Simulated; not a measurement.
# Sm3P3Mg3, r2SCAN +U: a self-consistent calculation at fixed positions

Program: an electronic-structure code (development build), plane waves with its own PAW datasets. The cell is a known structure type with other elements put in, then strained and with its atoms displaced. It was generated, and needn't be a real material.

## Input

Lengths are in Å, energies in eV and positions fractional. Keys for the starting density, mixing and convergence are left out.

```yaml
crystal:
  lattice:
    - [3.460836, 6.182537, 0.059327]
    - [-3.614056, 6.270998, -0.086939]
    - [0.090357, -0.009848, 4.366646]
  atoms:
    - { symbol: Sm, position: [0.567691, 0.418449, 0.952465], spin: 5.0 }
    - { symbol: Sm, position: [0.495239, 0.979744, 0.032998], spin: 5.0 }
    - { symbol: Sm, position: [0.04033, 0.588328, 0.019469], spin: 5.0 }
    - { symbol: P, position: [0.044459, 0.948236, 0.069603] }
    - { symbol: Mg, position: [0.164185, 0.786374, 0.461543] }
    - { symbol: Mg, position: [0.757485, 0.027196, 0.494836] }
    - { symbol: Mg, position: [0.949785, 0.257576, 0.471741] }
    - { symbol: P, position: [0.302078, 0.330503, 0.514544] }
    - { symbol: P, position: [0.668048, 0.677735, 0.501073] }
kpoints:
  mp_grid: { grid: [3, 3, 4], shift: [0.5, 0.5, 0.5] }
magnetization:
  spin_polarized: true
scf:
  occupations: { method: gaussian, width: 0.0294 }
hamiltonian:
  pseudopotentials: { kind: paw }
  xc: r2scan
  hubbard:
    projectors: all-electron-ortho-atomic
    sites: [{ species: Sm, l: f, u_eff: 6.09 }]
basis:
  ecutwfc: 500
```

## Result

- Free energy: -32833.2622 eV per cell, -3648.1402 eV per atom (its zero depends on the PAW datasets)
- Energy extrapolated to zero smearing: -32833.2622 eV per cell
- Valence electrons: 93
- k-points at the start of the run: 18
- Spin: collinear
- Total spin moment of the cell: about 19.0 μB

Electrons near each atom are the smooth valence density's integral over a sphere (radii in Å: Sm 1.40, P 1.39, Mg 1.40). The spheres may overlap, only waves up to 11 Å⁻¹ are summed, and the values aren't ionic charges. The spin moments are the program's own, from other spheres that don't overlap.

| Atom | Electrons | Spin moment, μB |
|---|---|---|
| Sm 1 | 13.93 | 5.98 |
| Sm 2 | 13.94 | 5.91 |
| Sm 3 | 14.06 | 5.79 |
| P 4 | 4.83 | -0.04 |
| Mg 5 | 9.51 | 0.01 |
| Mg 6 | 9.22 | 0.04 |
| Mg 7 | 9.06 | 0.01 |
| P 8 | 4.58 | -0.08 |
| P 9 | 4.52 | -0.06 |

Long-wave Fourier components of the smooth valence density, as its integral over the cell times exp(-iG·r), in electrons:

| h k l | d, Å | Re | Im |
|---|---|---|---|
| 1 1 0 | 6.225 | 2.64 | 11.6 |
| 0 1 0 | 6.213 | 0.60 | 1.85 |
| 1 0 0 | 6.083 | 1.43 | 4.46 |
| 0 0 1 | 4.364 | 6.18 | -5.12 |
| 0 1 -1 | 3.637 | -15.1 | 9.77 |
| 1 2 0 | 3.618 | -13.9 | -4.80 |
| 1 0 1 | 3.604 | -18.9 | -8.28 |
| 1 1 -1 | 3.580 | -12.2 | 1.98 |
| 1 1 1 | 3.567 | -12.8 | 7.03 |
| 2 1 0 | 3.541 | 5.51 | 5.28 |
| 1 -1 0 | 3.534 | -15.9 | -1.81 |
| 0 1 1 | 3.509 | -8.16 | -1.22 |
| 1 0 -1 | 3.490 | -13.3 | 2.20 |
| 2 2 0 | 3.113 | 11.7 | -1.06 |

This state isn't known to be the ground state. An open f shell has many self-consistent states, and a run often ends in a higher one.
